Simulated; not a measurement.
# Sr4Ag4As4, PBE: a self-consistent calculation at fixed positions

Program: an electronic-structure code (development build), plane waves with its own PAW datasets. The cell is strained, with displaced atoms. It was generated, and needn't be a real material.

## Input

Lengths are in Å, energies in eV and positions fractional. Keys for the starting density, mixing and convergence are left out.

```yaml
crystal:
  lattice:
    - [6.743915, 3.889397, -0.018503]
    - [-2.249832, 3.892619, 0.009932]
    - [-0.026026, 0.005967, 8.265245]
  atoms:
    - { symbol: Sr, position: [0.00667, 0.012783, 0.973811] }
    - { symbol: Sr, position: [0.499536, 0.470295, 0.002577] }
    - { symbol: Sr, position: [0.974701, 0.037971, 0.503491] }
    - { symbol: Sr, position: [0.520759, 0.500508, 0.484742] }
    - { symbol: Ag, position: [0.1827, 0.401673, 0.751097] }
    - { symbol: Ag, position: [0.688073, 0.025778, 0.779586] }
    - { symbol: Ag, position: [0.343648, 0.967667, 0.257644] }
    - { symbol: Ag, position: [0.819836, 0.560594, 0.258606] }
    - { symbol: As, position: [0.15602, 0.523802, 0.251135] }
    - { symbol: As, position: [0.652467, 0.97126, 0.239] }
    - { symbol: As, position: [0.298106, 0.990205, 0.753087] }
    - { symbol: As, position: [0.789452, 0.489213, 0.75479] }
kpoints:
  mp_grid: { grid: [3, 4, 2], shift: [0.5, 0.0, 0.0] }
magnetization:
  spin_polarized: false
scf:
  occupations: { method: fermi_dirac }
  lower_state_search: "off"
hamiltonian:
  pseudopotentials: { kind: paw }
  xc: pbe
basis:
  ecutwfc: 420
```

## Result

- Free energy: -63969.1182 eV per cell, -5330.7599 eV per atom (its zero depends on the PAW datasets)
- Energy extrapolated to zero smearing: -63969.1109 eV per cell
- Valence electrons: 176
- k-points at the start of the run: 14
- Spin: not polarised

Electrons near each atom are the smooth valence density's integral over a sphere (radii in Å: Sr 1.40, Ag 1.40, As 1.40). The spheres may overlap, only waves up to 11 Å⁻¹ are summed, and the values aren't ionic charges.

| Atom | Electrons |
|---|---|
| Sr 1 | 8.09 |
| Sr 2 | 8.08 |
| Sr 3 | 8.04 |
| Sr 4 | 8.07 |
| Ag 5 | 18.51 |
| Ag 6 | 18.36 |
| Ag 7 | 18.25 |
| Ag 8 | 18.31 |
| As 9 | 14.12 |
| As 10 | 14.41 |
| As 11 | 14.62 |
| As 12 | 14.40 |

Long-wave Fourier components of the smooth valence density, as the integral over the cell of the density times exp(-iG·r), in electrons:

| h k l | d, Å | Re | Im |
|---|---|---|---|
| 0 0 1 | 8.265 | 3.12 | 0.39 |
| 1 0 0 | 7.785 | -2.80 | 3.62 |
| 1 0 -1 | 5.680 | -2.73 | -3.58 |
| 1 0 1 | 5.654 | -0.74 | 5.65 |
| 0 1 0 | 4.496 | 3.33 | -1.96 |
| 0 0 2 | 4.133 | -82.4 | 11.3 |
| 0 1 1 | 3.957 | 27.1 | 2.44 |
| 0 1 -1 | 3.942 | -19.9 | -4.47 |
| 1 -1 0 | 3.895 | -13.5 | -0.23 |
| 2 0 0 | 3.893 | -40.3 | -6.24 |
| 1 1 0 | 3.892 | -26.8 | -6.99 |
| 1 0 -2 | 3.657 | 5.29 | 1.35 |
| 1 0 2 | 3.643 | -2.16 | 0.85 |
| 1 -1 -1 | 3.532 | 9.02 | -9.99 |

This state isn't known to be the ground state.
